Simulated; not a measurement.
# F6Mo2, BLYP: a self-consistent calculation at fixed positions

Program: an electronic-structure code (development build), plane waves with its own PAW datasets. The cell matches entry 4124659 of the Crystallography Open Database, at 0.978 times its volume per atom.

## Input

Lengths are in Å, energies in eV and positions fractional. Keys for the starting density, mixing and convergence are left out.

```yaml
crystal:
  lattice:
    - [2.375664, -4.590971, 0.0]
    - [2.375664, -1.680822, -4.27222]
    - [5.623849, 0.0, 0.0]
  atoms:
    - { symbol: F, position: [0.38, 0.75, 0.75] }
    - { symbol: F, position: [0.12, 0.38, 0.75] }
    - { symbol: F, position: [0.75, 0.12, 0.75] }
    - { symbol: F, position: [0.62, 0.25, 0.25] }
    - { symbol: F, position: [0.88, 0.62, 0.25] }
    - { symbol: F, position: [0.25, 0.88, 0.25] }
    - { symbol: Mo, position: [0.0, 0.0, 0.0] }
    - { symbol: Mo, position: [0.5, 0.5, 0.5] }
kpoints:
  mp_grid: { grid: [4, 4, 4], shift: [0.0, 0.0, 0.5] }
magnetization:
  spin_polarized: false
scf:
  occupations: { method: methfessel_paxton, width: 0.0168 }
  lower_state_search: "off"
hamiltonian:
  pseudopotentials: { kind: paw }
  xc: blyp
basis:
  ecutwfc: 420
```

## Result

- Free energy: -14803.5945 eV per cell, -1850.4493 eV per atom (its zero depends on the PAW datasets)
- Energy extrapolated to zero smearing: -14803.5944 eV per cell
- Valence electrons: 70
- k-points at the start of the run: 10
- Spin: not polarised

Electrons near each atom are the smooth valence density's integral over a sphere (radii in Å: F 0.96, Mo 1.40). The spheres may overlap, only waves up to 11 Å⁻¹ are summed, and the values aren't ionic charges.

| Atom | Electrons |
|---|---|
| F 1 | 6.75 |
| F 2 | 6.75 |
| F 3 | 6.75 |
| F 4 | 6.75 |
| F 5 | 6.75 |
| F 6 | 6.75 |
| Mo 7 | 12.89 |
| Mo 8 | 12.89 |

Long-wave Fourier components of the smooth valence density, as its integral over the cell times exp(-iG·r), in electrons:

| h k l | d, Å | Re | Im |
|---|---|---|---|
| 0 1 1 | 3.794 | 22.9 | 0.00 |
| 1 0 1 | 3.794 | 22.9 | 0.00 |
| 1 1 0 | 3.794 | 22.9 | 0.00 |
| 1 0 -1 | 2.793 | 10.4 | 0.00 |
| 1 1 2 | 2.793 | 10.4 | 0.00 |
| 0 1 -1 | 2.793 | 10.4 | 0.00 |
| 2 1 1 | 2.585 | -1.20 | 0.00 |
| 1 2 1 | 2.585 | -1.20 | 0.00 |
| 1 -1 0 | 2.585 | -1.20 | 0.00 |
| 0 0 2 | 2.383 | -16.3 | 0.00 |
| 1 2 0 | 2.272 | 22.1 | 0.00 |
| 1 2 2 | 2.272 | -22.1 | 0.00 |
| 1 -1 -1 | 2.272 | 22.1 | 0.00 |
| 2 1 0 | 2.272 | -22.1 | 0.00 |

This state isn't known to be the ground state.
